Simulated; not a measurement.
# NbCrF5, LDA with spin-orbit coupling: a self-consistent calculation at fixed positions

Program: an electronic-structure code (development build), plane waves with its own PAW datasets. The cell is a crystal's, with a point defect. It was generated, and needn't be a real material.

## Input

Lengths are in Å, energies in eV and positions fractional. Keys for the starting density, mixing and convergence are left out.

```yaml
crystal:
  lattice:
    - [0.001345, 5.575571, 0.001247]
    - [5.568247, 0.001345, 0.000649]
    - [2.784301, 2.787507, -4.24815]
  atoms:
    - { symbol: Nb, position: [0.995891, 0.997774, 0.011088], spin: 1, spin_axis: [0.48056, 0.48111, -0.73321] }
    - { symbol: Cr, position: [0.492932, 0.49476, 0.003592], spin: 3, spin_axis: [0.48056, 0.48111, -0.73321] }
    - { symbol: F, position: [0.240954, 0.250183, 0.997781] }
    - { symbol: F, position: [0.239399, 0.752357, 0.004576] }
    - { symbol: F, position: [0.759013, 0.760072, 0.994641] }
    - { symbol: F, position: [0.752221, 0.235421, 0.003357] }
    - { symbol: F, position: [0.215368, 0.21466, 0.572343] }
kpoints:
  mp_grid: { grid: [4, 4, 4], shift: [0.0, 0.0, 0.5] }
magnetization:
  noncollinear: true
  spin_orbit: true
scf:
  occupations: { method: fermi_dirac, width: 0.141 }
hamiltonian:
  pseudopotentials: { kind: paw_fr }
  xc: lda
basis:
  ecutwfc: 420
```

## Result

- Free energy: -11736.2200 eV per cell, -1676.6029 eV per atom (its zero depends on the PAW datasets)
- Energy extrapolated to zero smearing: -11736.0356 eV per cell
- Valence electrons: 62
- k-points at the start of the run: 64
- Spin: spinor wavefunctions
- Total spin moment of the cell: about (-1.8, 2.0, -0.2) μB

Electrons near each atom are the smooth valence density's integral over a sphere (radii in Å: Nb 1.40, Cr 1.40, F 0.96). The spheres may overlap, only waves up to 11 Å⁻¹ are summed, and the values aren't ionic charges. The spin moments are the program's own, under a smooth weight round each atom that overlaps its neighbours', so an atom can show some of a neighbour's spin and they needn't add up to the total.

| Atom | Electrons | Spin moment (x, y, z), μB |
|---|---|---|
| Nb 1 | 12.27 | 0.46, -0.51, 0.04 |
| Cr 2 | 13.26 | -2.22, 2.45, -0.20 |
| F 3 | 6.77 | -0.06, 0.07, -0.01 |
| F 4 | 6.75 | -0.05, 0.06, -0.01 |
| F 5 | 6.74 | -0.04, 0.04, 0.00 |
| F 6 | 6.76 | -0.04, 0.04, 0.00 |
| F 7 | 6.73 | 0.04, -0.05, 0.00 |

Long-wave Fourier components of the smooth valence density, as its integral over the cell times exp(-iG·r), in electrons:

| h k l | d, Å | Re | Im |
|---|---|---|---|
| 1 0 0 | 4.663 | 0.52 | -6.45 |
| 1 0 1 | 4.661 | 0.45 | 5.54 |
| 0 1 0 | 4.658 | 0.37 | -6.41 |
| 0 1 1 | 4.657 | 0.35 | 5.58 |
| 0 0 1 | 4.249 | 39.1 | 1.94 |
| 1 1 1 | 3.941 | 25.3 | 0.84 |
| 1 -1 0 | 3.939 | 25.3 | 0.73 |
| 1 1 0 | 2.890 | 10.7 | -0.34 |
| 1 -1 -1 | 2.889 | 10.8 | -1.59 |
| 1 1 2 | 2.889 | 10.8 | 2.13 |
| 1 -1 1 | 2.889 | 10.8 | 2.96 |
| 2 0 1 | 2.788 | -0.44 | -0.15 |
| 0 2 1 | 2.784 | -0.43 | -0.03 |
| 1 0 -1 | 2.526 | -4.75 | 3.82 |

This state isn't known to be the ground state.
